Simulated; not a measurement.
# ScRu, a composed functional: a self-consistent calculation at fixed positions

Program: an electronic-structure code (development build), plane waves with its own PAW datasets. The cell is strained, with displaced atoms. It was generated, and needn't be a real material.

## Input

Lengths are in Å, energies in eV and positions fractional. Keys for the starting density, mixing and convergence are left out.

```yaml
crystal:
  lattice:
    - [3.171876, 0.057713, -0.007005]
    - [0.057713, 3.267043, -0.00708]
    - [-0.007005, -0.00708, 3.245781]
  atoms:
    - { symbol: Sc, position: [0.547717, 0.525515, 0.510417] }
    - { symbol: Ru, position: [0.977926, 0.072673, 0.085624] }
kpoints:
  mp_grid: { grid: [4, 4, 4], shift: [0, 0, 0] }
magnetization:
  spin_polarized: false
scf:
  occupations: { method: fermi_dirac, width: 0.1249 }
hamiltonian:
  pseudopotentials: { kind: paw }
  xc:
    exchange: pbe
    correlation: pbe
    exx: { coeff: 0.413, omega: 0.216 }
basis:
  ecutwfc: 420
```

## Result

The hybrid ran on the mesh above. Its free energy and density were then corrected to a 6×6×6 mesh, by adding the change that a PBE run showed between the two meshes.

- Free energy: -8018.9641 eV per cell, -4009.4820 eV per atom (its zero depends on the PAW datasets)
- Valence electrons: 27
- k-points at the start of the run: 36
- Spin: not polarised

Electrons near each atom are the smooth valence density's integral over a sphere (radii in Å: Sc 1.40, Ru 1.40). The spheres may overlap, only waves up to 11 Å⁻¹ are summed, and the values aren't ionic charges.

| Atom | Electrons |
|---|---|
| Sc 1 | 9.80 |
| Ru 2 | 15.30 |

Long-wave Fourier components of the smooth valence density, as its integral over the cell times exp(-iG·r), in electrons:

| h k l | d, Å | Re | Im |
|---|---|---|---|
| 0 1 0 | 3.265 | 2.76 | -3.58 |
| 0 0 1 | 3.246 | 2.26 | -4.95 |
| 1 0 0 | 3.170 | 3.84 | 3.39 |
| 1 1 0 | 2.317 | 11.2 | -4.40 |
| 0 1 -1 | 2.307 | 11.9 | 0.13 |
| 0 1 1 | 2.297 | 8.50 | -7.04 |
| 1 0 -1 | 2.273 | 10.0 | 3.31 |
| 1 0 1 | 2.263 | 10.8 | -4.40 |
| 1 -1 0 | 2.235 | 10.2 | 3.20 |
| 1 1 -1 | 1.891 | 1.63 | 2.56 |
| 1 1 1 | 1.880 | 0.18 | -2.02 |
| 1 -1 -1 | 1.841 | -1.46 | 4.68 |
| 1 -1 1 | 1.841 | 1.43 | 1.00 |
| 0 2 0 | 1.633 | 5.03 | -3.90 |

This state isn't known to be the ground state.
